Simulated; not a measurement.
# Si2N2, a composed functional: a self-consistent calculation at fixed positions

Program: an electronic-structure code (development build), plane waves with its own PAW datasets. The cell is a known structure type with other elements put in, then strained and with its atoms displaced. It was generated, and needn't be a real material.

## Input

Lengths are in Å, energies in eV and positions fractional. Keys for the starting density, mixing and convergence are left out.

```yaml
crystal:
  lattice:
    - [1.426833, 2.453592, 0.004089]
    - [-1.521705, 2.508366, 0.003666]
    - [0.0007, 0.007413, 4.930599]
  atoms:
    - { symbol: Si, position: [0.664912, 0.686152, 0.011023] }
    - { symbol: Si, position: [0.332765, 0.317293, 0.499502] }
    - { symbol: "N", position: [0.65989, 0.659507, 0.368868] }
    - { symbol: "N", position: [0.321335, 0.329902, 0.88287] }
kpoints:
  mp_grid: { grid: [7, 7, 4], shift: [0.5, 0.0, 0.5] }
magnetization:
  spin_polarized: false
scf:
  occupations: { method: fermi_dirac, width: 0.042 }
  lower_state_search: "off"
hamiltonian:
  pseudopotentials: { kind: paw }
  xc: { exchange: pbe, correlation: lyp }
basis:
  ecutwfc: 420
```

## Result

- Free energy: -2040.4541 eV per cell, -510.1135 eV per atom (its zero depends on the PAW datasets)
- Energy extrapolated to zero smearing: -2040.4485 eV per cell
- Valence electrons: 18
- k-points at the start of the run: 98
- Spin: not polarised

Electrons near each atom are the smooth valence density's integral over a sphere (radii in Å: Si 1.40, N 1.02). The spheres may overlap, only waves up to 11 Å⁻¹ are summed, and the values aren't ionic charges.

| Atom | Electrons |
|---|---|
| Si 1 | 5.41 |
| Si 2 | 5.11 |
| N 3 | 5.41 |
| N 4 | 5.35 |

Long-wave Fourier components of the smooth valence density, as its integral over the cell times exp(-iG·r), in electrons:

| h k l | d, Å | Re | Im |
|---|---|---|---|
| 0 0 1 | 4.931 | 0.25 | -0.44 |
| 0 1 0 | 2.576 | -3.47 | -0.10 |
| 1 0 0 | 2.493 | -3.27 | -0.15 |
| 1 1 0 | 2.480 | -3.45 | -0.27 |
| 0 0 2 | 2.465 | 1.13 | 5.53 |
| 0 1 1 | 2.285 | 3.27 | -2.38 |
| 0 1 -1 | 2.282 | -3.25 | -2.83 |
| 1 0 1 | 2.226 | 3.27 | -2.42 |
| 1 0 -1 | 2.223 | -3.08 | -3.01 |
| 1 1 1 | 2.218 | -3.52 | 2.52 |
| 1 1 -1 | 2.213 | 2.71 | 2.87 |
| 0 1 2 | 1.782 | 0.11 | -2.14 |
| 0 1 -2 | 1.780 | 0.01 | 1.60 |
| 1 0 2 | 1.754 | 0.18 | -1.96 |

This state isn't known to be the ground state.
